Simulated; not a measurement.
# Cu2Ca2S2O2, r2SCAN +U: a self-consistent calculation at fixed positions

Program: an electronic-structure code (development build), plane waves with its own PAW datasets. The cell is a known structure type with other elements put in, at an estimated volume. It was generated, and needn't be a real material.

## Input

Lengths are in Å, energies in eV and positions fractional. Keys for the starting density, mixing and convergence are left out.

```yaml
crystal:
  lattice:
    - [1.91902909, 3.32385522, 0.0]
    - [-1.91902909, 3.32385522, 0.0]
    - [0.0, 0.0, 11.60961672]
  atoms:
    - { symbol: Cu, position: [0.0, 0.0, 0.44016] }
    - { symbol: Cu, position: [0.0, 0.0, 0.94016] }
    - { symbol: Ca, position: [0.33333, 0.33334, 0.70707] }
    - { symbol: Ca, position: [0.66667, 0.66666, 0.20707] }
    - { symbol: S, position: [0.66667, 0.66666, 0.52821] }
    - { symbol: S, position: [0.33333, 0.33334, 0.02821] }
    - { symbol: O, position: [0.0, 0.0, 0.2756] }
    - { symbol: O, position: [0.0, 0.0, 0.7756] }
kpoints:
  mp_grid: { grid: [5, 5, 2], shift: [0.0, 0.0, 0.5] }
magnetization:
  spin_polarized: false
scf:
  occupations: { method: fermi_dirac }
  lower_state_search: "off"
hamiltonian:
  pseudopotentials: { kind: paw }
  xc: r2scan
  hubbard:
    projectors: all-electron-ortho-atomic
    sites:
      - { species: Cu, l: d, u_eff: 1.73 }
      - { species: O, l: p, u_eff: 6.59 }
basis:
  ecutwfc: 500
```

## Result

- Free energy: -19857.8821 eV per cell, -2482.2353 eV per atom (its zero depends on the PAW datasets)
- Energy extrapolated to zero smearing: -19857.7853 eV per cell
- Valence electrons: 82
- k-points at the start of the run: 5
- Spin: not polarised

Electrons near each atom are the smooth valence density's integral over a sphere (radii in Å: Cu 1.40, Ca 1.40, S 1.32, O 0.95). The spheres may overlap, only waves up to 11 Å⁻¹ are summed, and the values aren't ionic charges.

| Atom | Electrons |
|---|---|
| Cu 1 | 18.57 |
| Cu 2 | 18.57 |
| Ca 3 | 8.42 |
| Ca 4 | 8.42 |
| S 5 | 5.28 |
| S 6 | 5.28 |
| O 7 | 5.75 |
| O 8 | 5.75 |

Eigenvalues of the Hubbard occupation matrices (for one spin):

- Cu 1 3d: 0.93 0.93 0.94 0.99 0.99
- Cu 2 3d: 0.93 0.93 0.94 0.99 0.99
- O 7 2p: 0.89 0.94 0.94
- O 8 2p: 0.89 0.94 0.94

Long-wave Fourier components of the smooth valence density, as its integral over the cell times exp(-iG·r), in electrons:

| h k l | d, Å | Re | Im |
|---|---|---|---|
| 0 0 2 | 5.805 | 9.59 | 15.7 |
| 0 1 0 | 3.324 | 31.1 | 0.00 |
| 1 0 0 | 3.324 | 31.1 | 0.00 |
| 1 1 0 | 3.324 | 31.1 | 0.00 |
| 0 1 1 | 3.196 | 8.93 | -2.23 |
| 0 1 -1 | 3.196 | -8.93 | -2.23 |
| 1 0 1 | 3.196 | 8.93 | -2.23 |
| 1 0 -1 | 3.196 | -8.93 | -2.23 |
| 1 1 1 | 3.196 | -8.93 | 2.23 |
| 1 1 -1 | 3.196 | 8.93 | 2.23 |
| 0 0 4 | 2.902 | 18.2 | 29.6 |
| 0 1 2 | 2.885 | 14.6 | 25.9 |
| 0 1 -2 | 2.885 | 14.6 | -25.9 |
| 1 0 2 | 2.885 | 14.6 | 25.9 |

This state isn't known to be the ground state.
